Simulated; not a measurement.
# P4Mn2Ce2, r2SCAN: a self-consistent calculation at fixed positions

Program: an electronic-structure code (development build), plane waves with its own PAW datasets. The cell is a known structure type with other elements put in, at an estimated volume. It was generated, and needn't be a real material.

## Input

Lengths are in Å, energies in eV and positions fractional. Keys for the starting density, mixing and convergence are left out.

```yaml
crystal:
  lattice:
    - [2.73864143, 2.76820744, 0.0]
    - [2.73864143, -2.76820744, 0.0]
    - [0.0, 0.0, -10.0369431]
  atoms:
    - { symbol: P, position: [0.25, 0.25, 0.0] }
    - { symbol: P, position: [0.75, 0.75, 0.0] }
    - { symbol: Mn, position: [0.25, 0.25, 0.5], spin: 4.5 }
    - { symbol: Mn, position: [0.75, 0.75, 0.5], spin: -4.5 }
    - { symbol: Ce, position: [0.25, 0.75, 0.76584], spin: 1.0 }
    - { symbol: Ce, position: [0.75, 0.25, 0.23416], spin: -1.0 }
    - { symbol: P, position: [0.25, 0.75, 0.3414] }
    - { symbol: P, position: [0.75, 0.25, 0.6586] }
kpoints:
  mp_grid: { grid: [5, 5, 2], shift: [0.5, 0.5, 0.5] }
magnetization:
  spin_polarized: true
scf:
  occupations: { method: fermi_dirac }
hamiltonian:
  pseudopotentials: { kind: paw }
  xc: r2scan
basis:
  ecutwfc: 500
```

## Result

- Free energy: -24032.1395 eV per cell, -3004.0174 eV per atom (its zero depends on the PAW datasets)
- Energy extrapolated to zero smearing: -24032.0191 eV per cell
- Valence electrons: 74
- k-points at the start of the run: 13
- Spin: collinear
- Total spin moment of the cell: about 0.0 μB

Electrons near each atom are the smooth valence density's integral over a sphere (radii in Å: P 1.39, Mn 1.40, Ce 1.40). The spheres may overlap, only waves up to 11 Å⁻¹ are summed, and the values aren't ionic charges. The spin moments are the program's own, from other spheres that don't overlap.

| Atom | Electrons | Spin moment, μB |
|---|---|---|
| P 1 | 4.34 | 0.04 |
| P 2 | 4.34 | -0.04 |
| Mn 3 | 14.45 | 3.48 |
| Mn 4 | 14.45 | -3.48 |
| Ce 5 | 9.36 | 0.83 |
| Ce 6 | 9.36 | -0.83 |
| P 7 | 4.78 | 0.01 |
| P 8 | 4.78 | -0.01 |

Long-wave Fourier components of the smooth valence density, as its integral over the cell times exp(-iG·r), in electrons:

| h k l | d, Å | Re | Im |
|---|---|---|---|
| 0 0 1 | 10.037 | -22.5 | 0.00 |
| 0 0 2 | 5.019 | 13.8 | 0.00 |
| 0 1 1 | 3.630 | -7.70 | 0.00 |
| 0 1 -1 | 3.630 | 7.70 | 0.00 |
| 1 0 1 | 3.630 | 7.69 | 0.00 |
| 1 0 -1 | 3.630 | -7.69 | 0.00 |
| 0 0 3 | 3.346 | -16.5 | 0.00 |
| 0 1 2 | 3.076 | -5.31 | 0.00 |
| 0 1 -2 | 3.076 | 5.31 | 0.00 |
| 1 0 2 | 3.076 | 5.37 | 0.00 |
| 1 0 -2 | 3.076 | -5.37 | 0.00 |
| 1 -1 0 | 2.768 | 11.8 | 0.00 |
| 1 1 0 | 2.739 | -11.9 | 0.00 |
| 1 -1 1 | 2.669 | -15.8 | 0.00 |

This state isn't known to be the ground state. An open f shell has many self-consistent states, and a run often ends in a higher one.
